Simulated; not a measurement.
# Ge2Ru2Yb, PBE +U: a self-consistent calculation at fixed positions

Program: an electronic-structure code (development build), plane waves with its own PAW datasets. The cell matches entry 1538038 of the Crystallography Open Database, at 1.018 times its volume per atom.

## Input

Lengths are in Å, energies in eV and positions fractional. Keys for the starting density, mixing and convergence are left out.

```yaml
crystal:
  lattice:
    - [-2.11421424, 2.11421424, 4.91103345]
    - [2.11421424, -2.11421424, 4.91103345]
    - [2.11421424, 2.11421424, -4.91103345]
  atoms:
    - { symbol: Ge, position: [0.375, 0.375, 0.0] }
    - { symbol: Ge, position: [0.625, 0.625, 0.0] }
    - { symbol: Ru, position: [0.75, 0.25, 0.5] }
    - { symbol: Ru, position: [0.25, 0.75, 0.5] }
    - { symbol: Yb, position: [0.0, 0.0, 0.0] }
kpoints:
  mp_grid: { grid: [5, 5, 6], shift: [0.5, 0.5, 0.0] }
magnetization:
  spin_polarized: false
scf:
  occupations: { method: cold, width: 0.0308 }
hamiltonian:
  pseudopotentials: { kind: paw }
  xc: pbe
  hubbard:
    projectors: all-electron-ortho-atomic
    sites:
      - { species: Ru, l: d, u: 2.54, j: 0.53 }
      - { species: Yb, l: f, u: 3.78, j: 0.85 }
basis:
  ecutwfc: 420
```

## Result

- Free energy: -34140.8492 eV per cell, -6828.1698 eV per atom (its zero depends on the PAW datasets)
- Energy extrapolated to zero smearing: -34140.8493 eV per cell
- Valence electrons: 84
- k-points at the start of the run: 48
- Spin: not polarised

Electrons near each atom are the smooth valence density's integral over a sphere (radii in Å: Ge 1.40, Ru 1.40, Yb 1.40). The spheres may overlap, only waves up to 11 Å⁻¹ are summed, and the values aren't ionic charges.

| Atom | Electrons |
|---|---|
| Ge 1 | 13.50 |
| Ge 2 | 13.50 |
| Ru 3 | 15.43 |
| Ru 4 | 15.43 |
| Yb 5 | 22.06 |

Eigenvalues of the Hubbard occupation matrices (for one spin):

- Ru 3 4d: 0.67 0.75 0.75 0.81 0.81
- Ru 4 4d: 0.67 0.75 0.75 0.81 0.81
- Yb 5 4f: 0.97 0.97 0.98 0.99 0.99 0.99 1.00

Long-wave Fourier components of the smooth valence density, as its integral over the cell times exp(-iG·r), in electrons:

| h k l | d, Å | Re | Im |
|---|---|---|---|
| 1 1 -1 | 4.911 | -6.06 | 0.00 |
| 0 1 0 | 3.884 | 3.22 | 0.00 |
| 0 1 -1 | 3.884 | 3.22 | 0.00 |
| 1 0 0 | 3.884 | 3.22 | 0.00 |
| 1 0 -1 | 3.884 | 3.22 | 0.00 |
| 0 0 1 | 2.990 | 16.4 | 0.00 |
| 1 -1 0 | 2.990 | 16.4 | 0.00 |
| 1 2 -2 | 2.589 | 27.5 | 0.00 |
| 1 2 -1 | 2.589 | 27.5 | 0.00 |
| 2 1 -2 | 2.589 | 27.5 | 0.00 |
| 2 1 -1 | 2.589 | 27.5 | 0.00 |
| 0 2 -1 | 2.554 | 31.2 | 0.00 |
| 1 1 0 | 2.554 | 31.2 | 0.00 |
| 1 1 -2 | 2.554 | 31.2 | 0.00 |

This state isn't known to be the ground state.
